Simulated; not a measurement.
# Br3Te4, a composed functional: a self-consistent calculation at fixed positions

Program: an electronic-structure code (development build), plane waves with its own PAW datasets. The cell is a crystal's, with a point defect. It was generated, and needn't be a real material.

## Input

Lengths are in Å, energies in eV and positions fractional. Keys for the starting density, mixing and convergence are left out.

```yaml
crystal:
  lattice:
    - [0.030432, 3.965226, -0.046348]
    - [7.271357, -1.926643, 0.040216]
    - [-0.279807, 2.085169, -9.051265]
  atoms:
    - { symbol: Br, position: [0.634996, 0.119412, 0.820877] }
    - { symbol: Br, position: [0.413271, 0.882741, 0.195967] }
    - { symbol: Te, position: [0.878328, 0.658347, 0.816691] }
    - { symbol: Te, position: [0.129084, 0.29646, 0.149032] }
    - { symbol: Br, position: [0.09174, 0.787902, 0.55974] }
    - { symbol: Te, position: [0.229555, 0.405631, 0.829461] }
    - { symbol: Te, position: [0.723117, 0.555503, 0.188215] }
kpoints:
  mp_grid: { grid: [4, 2, 1], shift: [0, 0, 0] }
magnetization:
  spin_polarized: false
scf:
  occupations: { method: gaussian, width: 0.0315 }
hamiltonian:
  pseudopotentials: { kind: paw }
  xc: { preset: r2scan0, exx: 0.116 }
basis:
  ecutwfc: 500
```

## Result

The hybrid ran on the mesh above. Its free energy and density were then corrected to a 5×3×2 mesh, by adding the change that an r2SCAN run showed between the two meshes.

- Free energy: -36356.8120 eV per cell, -5193.8303 eV per atom (its zero depends on the PAW datasets)
- Valence electrons: 85
- k-points at the start of the run: 6
- Spin: not polarised

Electrons near each atom are the smooth valence density's integral over a sphere (radii in Å: Br 1.40, Te 1.40). The spheres may overlap, only waves up to 11 Å⁻¹ are summed, and the values aren't ionic charges.

| Atom | Electrons |
|---|---|
| Br 1 | 6.07 |
| Br 2 | 6.02 |
| Te 3 | 14.10 |
| Te 4 | 14.02 |
| Br 5 | 6.03 |
| Te 6 | 14.05 |
| Te 7 | 13.99 |

Long-wave Fourier components of the smooth valence density, as its integral over the cell times exp(-iG·r), in electrons:

| h k l | d, Å | Re | Im |
|---|---|---|---|
| 0 0 1 | 9.025 | 26.4 | 2.90 |
| 0 1 0 | 7.281 | -26.6 | 1.06 |
| 0 1 -1 | 5.767 | -8.66 | -8.86 |
| 0 1 1 | 5.572 | -18.0 | -11.4 |
| 0 0 2 | 4.513 | -30.0 | -3.47 |
| 0 1 -2 | 3.898 | 16.6 | 2.38 |
| 0 1 2 | 3.777 | 11.1 | -1.98 |
| 1 0 1 | 3.767 | 4.77 | 5.99 |
| 1 -1 1 | 3.751 | 8.49 | 2.56 |
| 1 0 0 | 3.746 | 12.3 | -1.60 |
| 1 -1 0 | 3.704 | 8.74 | -3.49 |
| 0 2 0 | 3.641 | -3.63 | 0.95 |
| 0 2 -1 | 3.418 | -3.48 | 1.96 |
| 0 2 1 | 3.336 | 5.59 | -2.11 |

This state isn't known to be the ground state.
